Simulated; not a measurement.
# SbIn, PBE: a self-consistent calculation at fixed positions

Program: an electronic-structure code (development build), plane waves with its own PAW datasets. The cell matches entry 1538815 of the Crystallography Open Database, at 0.987 times its volume per atom.

## Input

Lengths are in Å, energies in eV and positions fractional. Keys for the starting density, mixing and convergence are left out.

```yaml
crystal:
  lattice:
    - [0.0, 3.229517, 3.229517]
    - [3.229517, 0.0, 3.229517]
    - [3.229517, 3.229517, 0.0]
  atoms:
    - { symbol: Sb, position: [0.25, 0.25, 0.25] }
    - { symbol: In, position: [0.0, 0.0, 0.0] }
kpoints:
  mp_grid: { grid: [5, 5, 5], shift: [0.0, 0.0, 0.0] }
magnetization:
  spin_polarized: false
scf:
  occupations: { method: gaussian, width: 0.0158 }
  lower_state_search: "off"
hamiltonian:
  pseudopotentials: { kind: paw }
  xc: pbe
basis:
  ecutwfc: 420
```

## Result

- Free energy: -12082.4727 eV per cell, -6041.2363 eV per atom (its zero depends on the PAW datasets)
- Energy extrapolated to zero smearing: -12082.4726 eV per cell
- Valence electrons: 28
- k-points at the start of the run: 10
- Spin: not polarised

Electrons near each atom are the smooth valence density's integral over a sphere (radii in Å: Sb 1.40, In 1.40). The spheres may overlap, only waves up to 11 Å⁻¹ are summed, and the values aren't ionic charges.

| Atom | Electrons |
|---|---|
| Sb 1 | 13.21 |
| In 2 | 11.52 |

Long-wave Fourier components of the smooth valence density, as its integral over the cell times exp(-iG·r), in electrons:

| h k l | d, Å | Re | Im |
|---|---|---|---|
| 0 0 1 | 3.729 | 8.90 | -10.4 |
| 0 1 0 | 3.729 | 8.90 | -10.4 |
| 1 0 0 | 3.729 | 8.90 | -10.4 |
| 1 1 1 | 3.729 | 8.90 | 10.4 |
| 0 1 1 | 3.229 | -1.41 | 0.00 |
| 1 0 1 | 3.229 | -1.41 | 0.00 |
| 1 1 0 | 3.229 | -1.41 | 0.00 |
| 1 2 1 | 2.284 | 12.5 | 0.00 |
| 2 1 1 | 2.284 | 12.5 | 0.00 |
| 0 1 -1 | 2.284 | 12.5 | 0.00 |
| 1 0 -1 | 2.284 | 12.5 | 0.00 |
| 1 1 2 | 2.284 | 12.5 | 0.00 |
| 1 -1 0 | 2.284 | 12.5 | 0.00 |
| 1 1 -1 | 1.948 | 4.51 | -5.60 |

This state isn't known to be the ground state.
